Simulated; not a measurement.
# NiI2, a composed functional: a self-consistent calculation at fixed positions

Program: an electronic-structure code (development build), plane waves with its own PAW datasets. The cell matches entry 9008014 of the Crystallography Open Database, at 0.975 times its volume per atom.

## Input

Lengths are in Å, energies in eV and positions fractional. Keys for the starting density, mixing and convergence are left out.

```yaml
crystal:
  lattice:
    - [3.87059, 0.0, 0.0]
    - [-1.935295, 3.352032, 0.0]
    - [-1.935295, 1.117344, 6.502224]
  atoms:
    - { symbol: Ni, position: [0.0, 0.0, 0.0] }
    - { symbol: I, position: [0.25, 0.75, 0.75] }
    - { symbol: I, position: [0.75, 0.25, 0.25] }
kpoints:
  mp_grid: { grid: [3, 3, 2], shift: [0, 0, 0] }
magnetization:
  spin_polarized: false
scf:
  occupations: { method: gaussian, width: 0.0448 }
hamiltonian:
  pseudopotentials: { kind: paw }
  xc: { exchange: pbesol, correlation: pbesol, exx: { coeff: 0.101 } }
basis:
  ecutwfc: 420
```

## Result

The hybrid ran on the mesh above. Its free energy and density were then corrected to a 5×5×3 mesh, by adding the change that a PBEsol run showed between the two meshes.

- Free energy: -20693.9841 eV per cell, -6897.9947 eV per atom (its zero depends on the PAW datasets)
- Valence electrons: 52
- k-points at the start of the run: 8
- Spin: not polarised

Electrons near each atom are the smooth valence density's integral over a sphere (radii in Å: Ni 1.38, I 1.40). The spheres may overlap, only waves up to 11 Å⁻¹ are summed, and the values aren't ionic charges.

| Atom | Electrons |
|---|---|
| Ni 1 | 17.30 |
| I 2 | 15.02 |
| I 3 | 15.02 |

Long-wave Fourier components of the smooth valence density, as its integral over the cell times exp(-iG·r), in electrons:

| h k l | d, Å | Re | Im |
|---|---|---|---|
| 0 0 1 | 6.502 | 16.8 | 0.00 |
| 0 1 0 | 3.304 | 14.2 | 0.00 |
| 1 0 0 | 3.304 | 14.2 | 0.00 |
| 1 -1 -1 | 3.304 | 14.2 | 0.00 |
| 0 0 2 | 3.251 | -7.37 | 0.00 |
| 0 1 1 | 3.170 | -7.17 | 0.00 |
| 1 0 -1 | 3.170 | -7.17 | 0.00 |
| 1 -1 0 | 3.170 | -7.20 | 0.00 |
| 0 1 -1 | 2.762 | 31.7 | 0.00 |
| 1 0 1 | 2.762 | 31.7 | 0.00 |
| 1 -1 -2 | 2.762 | 31.7 | 0.00 |
| 0 1 2 | 2.542 | 12.4 | 0.00 |
| 1 0 -2 | 2.542 | 12.4 | 0.00 |
| 1 -1 1 | 2.542 | 12.4 | 0.00 |

This state isn't known to be the ground state.
